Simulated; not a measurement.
# Sr2VMgO6, a composed functional: a self-consistent calculation at fixed positions

Program: an electronic-structure code (development build), plane waves with its own PAW datasets. The cell is a known structure type with other elements put in, at an estimated volume. It was generated, and needn't be a real material.

## Input

Lengths are in Å, energies in eV and positions fractional. Keys for the starting density, mixing and convergence are left out.

```yaml
crystal:
  lattice:
    - [-0.00146851, 5.601037, 0.0]
    - [5.59969988, 0.0, 0.0]
    - [2.79981002, 2.79898531, -3.98382795]
  atoms:
    - { symbol: Sr, position: [0.25154, 0.7515, 0.4998] }
    - { symbol: Sr, position: [0.74846, 0.2485, 0.5002] }
    - { symbol: V, position: [0.0, 0.0, 0.0] }
    - { symbol: Mg, position: [0.5, 0.5, 0.0] }
    - { symbol: O, position: [0.23148, 0.2408, 0.50606] }
    - { symbol: O, position: [0.76852, 0.7592, 0.49394] }
    - { symbol: O, position: [0.2188, 0.25862, 0.01536] }
    - { symbol: O, position: [0.7812, 0.74138, 0.98464] }
    - { symbol: O, position: [0.26686, 0.77728, 0.0164] }
    - { symbol: O, position: [0.73314, 0.22272, 0.9836] }
kpoints:
  mp_grid: { grid: [4, 4, 5], shift: [0.5, 0.5, 0.5] }
magnetization:
  spin_polarized: false
scf:
  occupations: { method: fermi_dirac }
  lower_state_search: "off"
hamiltonian:
  pseudopotentials: { kind: paw }
  xc: { exchange: { pbe: 0.89, rpw86: 0.11 }, correlation: pbe }
basis:
  ecutwfc: 420
```

## Result

- Free energy: -15355.0068 eV per cell, -1535.5007 eV per atom (its zero depends on the PAW datasets)
- Energy extrapolated to zero smearing: -15354.9146 eV per cell
- Valence electrons: 79
- k-points at the start of the run: 40
- Spin: not polarised

Electrons near each atom are the smooth valence density's integral over a sphere (radii in Å: Sr 1.40, V 1.40, Mg 1.40, O 0.95). The spheres may overlap, only waves up to 11 Å⁻¹ are summed, and the values aren't ionic charges.

| Atom | Electrons |
|---|---|
| Sr 1 | 8.03 |
| Sr 2 | 8.03 |
| V 3 | 13.07 |
| Mg 4 | 10.01 |
| O 5 | 5.63 |
| O 6 | 5.63 |
| O 7 | 5.63 |
| O 8 | 5.63 |
| O 9 | 5.63 |
| O 10 | 5.63 |

Long-wave Fourier components of the smooth valence density, as its integral over the cell times exp(-iG·r), in electrons:

| h k l | d, Å | Re | Im |
|---|---|---|---|
| 1 0 0 | 4.583 | 4.01 | 0.00 |
| 0 1 1 | 4.582 | 2.90 | 0.00 |
| 0 1 0 | 4.581 | 3.94 | 0.00 |
| 0 0 1 | 3.984 | 15.6 | 0.00 |
| 1 -1 0 | 3.961 | 15.3 | 0.00 |
| 1 1 1 | 3.959 | 14.8 | 0.00 |
| 1 -1 -1 | 2.809 | 14.2 | 0.00 |
| 1 1 0 | 2.809 | 14.5 | 0.00 |
| 1 -1 1 | 2.808 | 14.5 | 0.00 |
| 1 1 2 | 2.808 | 13.6 | 0.00 |
| 2 0 1 | 2.800 | 15.2 | 0.00 |
| 0 2 1 | 2.800 | 15.6 | 0.00 |
| 1 0 -1 | 2.400 | 1.42 | 0.00 |
| 0 1 2 | 2.400 | 1.20 | 0.00 |

This state isn't known to be the ground state.
